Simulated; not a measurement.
# BrSr2, r2SCAN: a self-consistent calculation at fixed positions

Program: an electronic-structure code (development build), plane waves with its own PAW datasets. The cell is a crystal's, with a point defect. It was generated, and needn't be a real material.

## Input

Lengths are in Å, energies in eV and positions fractional. Keys for the starting density, mixing and convergence are left out.

```yaml
crystal:
  lattice:
    - [1.97326, 3.442704, -0.048583]
    - [-1.953275, 3.431165, -0.004393]
    - [-0.085822, -2.34608, 6.985205]
  atoms:
    - { symbol: Br, position: [0.026435, 0.989109, 0.999863] }
    - { symbol: Sr, position: [0.296854, 0.217188, 0.626337] }
    - { symbol: Sr, position: [0.733076, 0.781791, 0.259286] }
kpoints:
  mp_grid: { grid: [5, 5, 3], shift: [0.5, 0.0, 0.0] }
magnetization:
  spin_polarized: false
scf:
  occupations: { method: fermi_dirac }
  lower_state_search: "off"
hamiltonian:
  pseudopotentials: { kind: paw }
  xc: r2scan
basis:
  ecutwfc: 500
```

## Result

- Free energy: -9905.0410 eV per cell, -3301.6803 eV per atom (its zero depends on the PAW datasets)
- Energy extrapolated to zero smearing: -9904.9975 eV per cell
- Valence electrons: 27
- k-points at the start of the run: 38
- Spin: not polarised

Electrons near each atom are the smooth valence density's integral over a sphere (radii in Å: Br 1.40, Sr 1.40). The spheres may overlap, only waves up to 11 Å⁻¹ are summed, and the values aren't ionic charges.

| Atom | Electrons |
|---|---|
| Br 1 | 6.22 |
| Sr 2 | 8.09 |
| Sr 3 | 8.18 |

Long-wave Fourier components of the smooth valence density, as its integral over the cell times exp(-iG·r), in electrons:

| h k l | d, Å | Re | Im |
|---|---|---|---|
| 0 0 1 | 6.966 | -0.54 | -2.45 |
| 0 0 2 | 3.483 | -1.71 | -4.79 |
| 1 1 -1 | 3.400 | 7.19 | -2.19 |
| 0 1 0 | 3.363 | 5.46 | 0.31 |
| 1 0 0 | 3.358 | 1.29 | -0.31 |
| 1 0 -1 | 3.274 | -4.03 | 2.97 |
| 1 1 0 | 3.250 | -6.54 | 0.59 |
| 0 1 -1 | 3.223 | -5.74 | 3.56 |
| 1 1 -2 | 2.892 | 6.95 | -4.70 |
| 0 1 1 | 2.866 | 9.42 | 2.75 |
| 1 0 1 | 2.825 | 10.6 | 1.78 |
| 1 0 -2 | 2.682 | 6.90 | -5.29 |
| 1 1 1 | 2.635 | 5.03 | 0.57 |
| 0 1 -2 | 2.623 | 5.48 | -2.74 |

This state isn't known to be the ground state.
